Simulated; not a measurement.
# Pb4Se4Cu4Cl4, r2SCAN: a self-consistent calculation at fixed positions

Program: an electronic-structure code (development build), plane waves with its own PAW datasets. The cell is a known structure type with other elements put in, then strained and with its atoms displaced. It was generated, and needn't be a real material.

## Input

Lengths are in Å, energies in eV and positions fractional. Keys for the starting density, mixing and convergence are left out.

```yaml
crystal:
  lattice:
    - [7.165191, -0.25518, -0.043052]
    - [-0.468738, 13.065168, -0.169028]
    - [-0.026364, -0.05635, 4.253044]
  atoms:
    - { symbol: Pb, position: [0.095304, 0.25808, 0.979957] }
    - { symbol: Pb, position: [0.890828, 0.741599, 0.00862] }
    - { symbol: Pb, position: [0.594181, 0.240239, 0.017576] }
    - { symbol: Pb, position: [0.405846, 0.768289, 0.998553] }
    - { symbol: Se, position: [0.336965, 0.108585, 0.004257] }
    - { symbol: Se, position: [0.667144, 0.897151, 0.012018] }
    - { symbol: Se, position: [0.832096, 0.394701, 0.979295] }
    - { symbol: Se, position: [0.14807, 0.60714, 0.999379] }
    - { symbol: Cu, position: [0.233042, 0.04402, 0.472251] }
    - { symbol: Cu, position: [0.756607, 0.952913, 0.494838] }
    - { symbol: Cu, position: [0.766308, 0.450439, 0.508548] }
    - { symbol: Cu, position: [0.252408, 0.538884, 0.472278] }
    - { symbol: Cl, position: [0.369258, 0.376806, 0.521173] }
    - { symbol: Cl, position: [0.650478, 0.627873, 0.492171] }
    - { symbol: Cl, position: [0.857967, 0.121713, 0.503249] }
    - { symbol: Cl, position: [0.137383, 0.877775, 0.5094] }
kpoints:
  mp_grid: { grid: [3, 2, 4], shift: [0.5, 0.0, 0.5] }
magnetization:
  spin_polarized: false
scf:
  occupations: { method: fermi_dirac }
  lower_state_search: "off"
hamiltonian:
  pseudopotentials: { kind: paw }
  xc: r2scan
basis:
  ecutwfc: 500
```

## Result

- Free energy: -100458.1359 eV per cell, -6278.6335 eV per atom (its zero depends on the PAW datasets)
- Energy extrapolated to zero smearing: -100458.0468 eV per cell
- Valence electrons: 224
- k-points at the start of the run: 12
- Spin: not polarised

Electrons near each atom are the smooth valence density's integral over a sphere (radii in Å: Pb 1.40, Se 1.40, Cu 1.40, Cl 1.28). The spheres may overlap, only waves up to 11 Å⁻¹ are summed, and the values aren't ionic charges.

| Atom | Electrons |
|---|---|
| Pb 1 | 11.92 |
| Pb 2 | 11.96 |
| Pb 3 | 12.08 |
| Pb 4 | 12.05 |
| Se 5 | 15.36 |
| Se 6 | 15.41 |
| Se 7 | 15.35 |
| Se 8 | 15.21 |
| Cu 9 | 18.54 |
| Cu 10 | 18.60 |
| Cu 11 | 18.51 |
| Cu 12 | 18.37 |
| Cl 13 | 6.20 |
| Cl 14 | 6.19 |
| Cl 15 | 6.22 |
| Cl 16 | 6.23 |

Long-wave Fourier components of the smooth valence density, as its integral over the cell times exp(-iG·r), in electrons:

| h k l | d, Å | Re | Im |
|---|---|---|---|
| 0 1 0 | 13.037 | 1.15 | -1.06 |
| 1 0 0 | 7.151 | 4.65 | 2.62 |
| 0 2 0 | 6.518 | 27.6 | 3.43 |
| 1 -1 0 | 6.468 | -13.1 | -0.96 |
| 1 1 0 | 6.088 | -16.6 | -0.18 |
| 1 -2 0 | 4.999 | 65.7 | 0.46 |
| 1 2 0 | 4.654 | -56.6 | -2.97 |
| 0 3 0 | 4.346 | -1.89 | -1.13 |
| 0 0 1 | 4.252 | 6.39 | -4.45 |
| 0 1 -1 | 4.074 | -2.08 | 4.34 |
| 0 1 1 | 4.011 | 3.39 | -3.34 |
| 1 -3 0 | 3.838 | 9.86 | 4.61 |
| 1 0 -1 | 3.677 | 0.91 | -1.92 |
| 1 0 1 | 3.633 | -7.77 | 3.13 |

This state isn't known to be the ground state.
